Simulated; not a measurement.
# SnSe4Cu2Zn, r2SCAN: a self-consistent calculation at fixed positions

Program: an electronic-structure code (development build), plane waves with its own PAW datasets. The cell is disordered. It was generated, and needn't be a real material.

## Input

Lengths are in Å, energies in eV and positions fractional. Keys for the starting density, mixing and convergence are left out.

```yaml
crystal:
  lattice:
    - [5.86782, 0.4599, -1.367787]
    - [-0.07477, 5.239964, 0.098836]
    - [0.766559, 0.647422, 6.529798]
  atoms:
    - { symbol: Sn, position: [0.337506, 0.745907, 0.188962] }
    - { symbol: Se, position: [0.971619, 0.774748, 0.810829] }
    - { symbol: Se, position: [0.169769, 0.29027, 0.444215] }
    - { symbol: Se, position: [0.734308, 0.373097, 0.585284] }
    - { symbol: Se, position: [0.494607, 0.918837, 0.69142] }
    - { symbol: Cu, position: [0.806557, 0.889493, 0.368443] }
    - { symbol: Cu, position: [0.956854, 0.24675, 0.020192] }
    - { symbol: Zn, position: [0.374117, 0.405359, 0.845168] }
kpoints:
  mp_grid: { grid: [3, 4, 3], shift: [0.5, 0.0, 0.0] }
magnetization:
  spin_polarized: false
scf:
  occupations: { method: gaussian, width: 0.0784 }
  lower_state_search: "off"
hamiltonian:
  pseudopotentials: { kind: paw }
  xc: r2scan
basis:
  ecutwfc: 500
```

## Result

- Free energy: -44534.7507 eV per cell, -5566.8438 eV per atom (its zero depends on the PAW datasets)
- Energy extrapolated to zero smearing: -44534.7432 eV per cell
- Valence electrons: 128
- k-points at the start of the run: 19
- Spin: not polarised

Electrons near each atom are the smooth valence density's integral over a sphere (radii in Å: Sn 1.40, Se 1.40, Cu 1.40, Zn 1.40). The spheres may overlap, only waves up to 11 Å⁻¹ are summed, and the values aren't ionic charges.

| Atom | Electrons |
|---|---|
| Sn 1 | 11.92 |
| Se 2 | 14.74 |
| Se 3 | 14.74 |
| Se 4 | 14.71 |
| Se 5 | 14.70 |
| Cu 6 | 17.96 |
| Cu 7 | 17.94 |
| Zn 8 | 10.85 |

Long-wave Fourier components of the smooth valence density, as its integral over the cell times exp(-iG·r), in electrons:

| h k l | d, Å | Re | Im |
|---|---|---|---|
| 0 0 1 | 6.522 | -9.73 | 12.0 |
| 1 0 0 | 5.995 | 14.6 | 7.26 |
| 0 1 0 | 5.194 | 5.73 | -3.61 |
| 1 0 -1 | 4.681 | 13.8 | -2.95 |
| 0 1 1 | 4.328 | -3.07 | -7.19 |
| 1 0 1 | 4.188 | 7.97 | -22.4 |
| 1 1 0 | 4.071 | -3.90 | -0.74 |
| 0 1 -1 | 3.841 | -7.39 | 6.01 |
| 1 -1 0 | 3.795 | 5.14 | 23.4 |
| 1 -1 -1 | 3.534 | -30.6 | 14.7 |
| 1 1 1 | 3.485 | 12.9 | -9.11 |
| 1 1 -1 | 3.423 | 23.0 | -1.91 |
| 0 0 2 | 3.261 | 1.47 | 11.1 |
| 1 -1 1 | 3.074 | 15.2 | -1.59 |

This state isn't known to be the ground state.
